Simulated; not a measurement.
# Ba2Au4Se4, PBE: a self-consistent calculation at fixed positions

Program: an electronic-structure code (development build), plane waves with its own PAW datasets. The cell is a known structure type with other elements put in, then strained and with its atoms displaced. It was generated, and needn't be a real material.

## Input

Lengths are in Å, energies in eV and positions fractional. Keys for the starting density, mixing and convergence are left out.

```yaml
crystal:
  lattice:
    - [-0.073007, 6.574774, -0.034236]
    - [6.541483, -0.073007, -0.029637]
    - [3.263893, 3.28514, -6.584714]
  atoms:
    - { symbol: Ba, position: [0.383768, 0.632039, 0.750923] }
    - { symbol: Ba, position: [0.621482, 0.371728, 0.26058] }
    - { symbol: Au, position: [0.006061, 0.4983, 0.492413] }
    - { symbol: Au, position: [0.491003, 0.002207, 0.000333] }
    - { symbol: Au, position: [0.006111, 0.99916, 0.495083] }
    - { symbol: Au, position: [0.001638, 0.992981, 0.002997] }
    - { symbol: Se, position: [0.134636, 0.392209, 0.23205] }
    - { symbol: Se, position: [0.381163, 0.113659, 0.741708] }
    - { symbol: Se, position: [0.86458, 0.621875, 0.764142] }
    - { symbol: Se, position: [0.613342, 0.867492, 0.24969] }
kpoints:
  mp_grid: { grid: [3, 3, 3], shift: [0.5, 0.0, 0.5] }
magnetization:
  spin_polarized: false
scf:
  occupations: { method: fermi_dirac }
  lower_state_search: "off"
hamiltonian:
  pseudopotentials: { kind: paw }
  xc: pbe
basis:
  ecutwfc: 420
```

## Result

- Free energy: -86381.0327 eV per cell, -8638.1033 eV per atom (its zero depends on the PAW datasets)
- Energy extrapolated to zero smearing: -86381.0326 eV per cell
- Valence electrons: 160
- k-points at the start of the run: 14
- Spin: not polarised

Electrons near each atom are the smooth valence density's integral over a sphere (radii in Å: Ba 1.40, Au 1.40, Se 1.40). The spheres may overlap, only waves up to 11 Å⁻¹ are summed, and the values aren't ionic charges.

| Atom | Electrons |
|---|---|
| Ba 1 | 7.36 |
| Ba 2 | 7.35 |
| Au 3 | 17.92 |
| Au 4 | 18.00 |
| Au 5 | 17.91 |
| Au 6 | 17.94 |
| Se 7 | 15.33 |
| Se 8 | 15.38 |
| Se 9 | 15.24 |
| Se 10 | 15.36 |

Long-wave Fourier components of the smooth valence density, as its integral over the cell times exp(-iG·r), in electrons:

| h k l | d, Å | Re | Im |
|---|---|---|---|
| 0 0 1 | 6.552 | 1.78 | -1.65 |
| 1 0 1 | 5.901 | -23.1 | -1.36 |
| 0 1 1 | 5.873 | 21.5 | 3.37 |
| 1 0 0 | 5.851 | 20.3 | -2.51 |
| 0 1 0 | 5.830 | 22.4 | 2.70 |
| 1 -1 0 | 4.689 | -1.75 | -1.76 |
| 1 1 1 | 4.585 | 0.70 | -0.15 |
| 1 -1 1 | 3.815 | 39.7 | -0.34 |
| 1 -1 -1 | 3.811 | -39.6 | -0.64 |
| 1 1 2 | 3.781 | 39.6 | 2.64 |
| 1 1 0 | 3.733 | -39.3 | -1.33 |
| 1 0 2 | 3.656 | 31.3 | -0.12 |
| 0 1 2 | 3.648 | 30.3 | -3.62 |
| 1 0 -1 | 3.620 | -28.8 | 1.27 |

This state isn't known to be the ground state.
